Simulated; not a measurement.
# K4, PBE: a self-consistent calculation at fixed positions

Program: an electronic-structure code (development build), plane waves with its own PAW datasets. The cell is a known structure type with other elements put in, at an estimated volume, with no exact symmetry. It was generated, and needn't be a real material.

## Input

Lengths are in Å, energies in eV and positions fractional. Keys for the starting density, mixing and convergence are left out.

```yaml
crystal:
  lattice:
    - [-2.71442426, 2.71441421, 5.42881635]
    - [2.71438003, -2.71437199, 5.42877313]
    - [2.7143931, 2.71438405, 0.0]
  atoms:
    - { symbol: K, position: [0.048198, 0.005753, 0.964045] }
    - { symbol: K, position: [0.042044, 0.465559, 0.58579] }
    - { symbol: K, position: [0.549543, 0.990474, 0.536189] }
    - { symbol: K, position: [0.558192, 0.521606, 0.047689] }
kpoints:
  mp_grid: { grid: [3, 3, 5], shift: [0.5, 0.5, 0.0] }
magnetization:
  spin_polarized: false
scf:
  occupations: { method: fermi_dirac }
  lower_state_search: "off"
hamiltonian:
  pseudopotentials: { kind: paw }
  xc: pbe
basis:
  ecutwfc: 420
```

## Result

- Free energy: -6149.2412 eV per cell, -1537.3103 eV per atom (its zero depends on the PAW datasets)
- Energy extrapolated to zero smearing: -6149.1810 eV per cell
- Valence electrons: 36
- k-points at the start of the run: 23
- Spin: not polarised

Electrons near each atom are the smooth valence density's integral over a sphere (radii in Å: K 1.40). The spheres may overlap, only waves up to 11 Å⁻¹ are summed, and the values aren't ionic charges.

| Atom | Electrons |
|---|---|
| K 1 | 7.87 |
| K 2 | 7.87 |
| K 3 | 7.87 |
| K 4 | 7.87 |

Long-wave Fourier components of the smooth valence density, as its integral over the cell times exp(-iG·r), in electrons:

| h k l | d, Å | Re | Im |
|---|---|---|---|
| 1 0 0 | 6.269 | 0.25 | 0.79 |
| 0 1 0 | 6.269 | 0.23 | -0.42 |
| 1 1 0 | 5.429 | -1.04 | -3.65 |
| 1 -1 0 | 3.839 | 0.71 | 1.97 |
| 0 0 1 | 3.839 | 0.58 | 3.95 |
| 2 1 0 | 3.274 | 0.25 | -0.33 |
| 1 0 -1 | 3.274 | -0.54 | -4.26 |
| 1 0 1 | 3.274 | 2.01 | 4.00 |
| 0 1 1 | 3.274 | 0.20 | 2.47 |
| 1 2 0 | 3.274 | 0.69 | 3.14 |
| 0 1 -1 | 3.274 | -1.35 | -0.10 |
| 2 0 0 | 3.134 | 16.8 | -12.1 |
| 1 1 -1 | 3.134 | 19.2 | -1.49 |
| 1 1 1 | 3.134 | 17.7 | -9.57 |

This state isn't known to be the ground state.
